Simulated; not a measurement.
# Pd3OsScRh3B, LDA +U: a self-consistent calculation at fixed positions

Program: an electronic-structure code (development build), plane waves with its own PAW datasets. The cell is a stack of two films. It was generated, and needn't be a real material.

## Input

Lengths are in Å, energies in eV and positions fractional. Keys for the starting density, mixing and convergence are left out.

```yaml
crystal:
  lattice:
    - [4.21617, 0.090612, -0.01023]
    - [0.090612, 4.054145, 0.017127]
    - [-0.02301, 0.038524, 8.848558]
  atoms:
    - { symbol: Pd, position: [0.444221, 0.704234, 0.082703] }
    - { symbol: Pd, position: [0.938168, 0.251414, 0.12248] }
    - { symbol: Pd, position: [0.926981, 0.716137, 0.30679] }
    - { symbol: Os, position: [0.392491, 0.327453, 0.321784] }
    - { symbol: Sc, position: [0.901882, 0.657992, 0.826081] }
    - { symbol: Rh, position: [0.917658, 0.092772, 0.58768] }
    - { symbol: Rh, position: [0.426885, 0.631742, 0.569449] }
    - { symbol: Rh, position: [0.414549, 0.109639, 0.805458] }
    - { symbol: B, position: [0.411992, 0.114049, 0.586716] }
kpoints:
  mp_grid: { grid: [4, 5, 2], shift: [0.0, 0.0, 0.5] }
magnetization:
  spin_polarized: true
  magnetic_field: -4.44
scf:
  occupations: { method: fermi_dirac, width: 0.0837 }
hamiltonian:
  pseudopotentials: { kind: paw }
  xc: lda
  hubbard:
    projectors: all-electron-ortho-atomic
    sites:
      - { species: Os, l: d, u_eff: 3.67 }
      - { species: Rh, l: d, u_eff: 1.41 }
basis:
  ecutwfc: 420
```

## Result

- Free energy: -52718.5646 eV per cell, -5857.6183 eV per atom (its zero depends on the PAW datasets)
- Energy extrapolated to zero smearing: -52718.4845 eV per cell
- Valence electrons: 135
- k-points at the start of the run: 20
- Spin: collinear
- Total spin moment of the cell: about -3.2 μB

Electrons near each atom are the smooth valence density's integral over a sphere (radii in Å: Pd 1.40, Os 1.40, Sc 1.40, Rh 1.40, B 1.15). The spheres may overlap, only waves up to 11 Å⁻¹ are summed, and the values aren't ionic charges. The spin moments are the program's own, from other spheres that don't overlap.

| Atom | Electrons | Spin moment, μB |
|---|---|---|
| Pd 1 | 17.17 | -0.20 |
| Pd 2 | 17.26 | -0.19 |
| Pd 3 | 17.34 | -0.29 |
| Os 4 | 14.63 | -1.90 |
| Sc 5 | 9.42 | 0.03 |
| Rh 6 | 16.37 | -0.11 |
| Rh 7 | 16.54 | -0.15 |
| Rh 8 | 16.37 | -0.03 |
| B 9 | 3.51 | 0.03 |

Long-wave Fourier components of the smooth valence density, as its integral over the cell times exp(-iG·r), in electrons:

| h k l | d, Å | Re | Im |
|---|---|---|---|
| 0 0 1 | 8.848 | -5.82 | -8.99 |
| 0 0 2 | 4.424 | -9.96 | -17.2 |
| 1 0 0 | 4.213 | -3.60 | -3.11 |
| 0 1 0 | 4.051 | -3.09 | 2.37 |
| 1 0 -1 | 3.812 | -3.81 | 11.6 |
| 1 0 1 | 3.796 | 1.20 | -9.84 |
| 0 1 1 | 3.696 | 1.88 | 17.0 |
| 0 1 -1 | 3.671 | -4.05 | -17.5 |
| 1 0 -2 | 3.059 | -10.3 | 0.64 |
| 1 0 2 | 3.043 | -4.05 | -2.91 |
| 0 1 2 | 3.001 | -4.92 | 3.06 |
| 1 1 0 | 2.986 | 5.24 | -2.60 |
| 0 1 -2 | 2.975 | 1.31 | 8.58 |
| 0 0 3 | 2.949 | -5.87 | 3.18 |

This state isn't known to be the ground state.
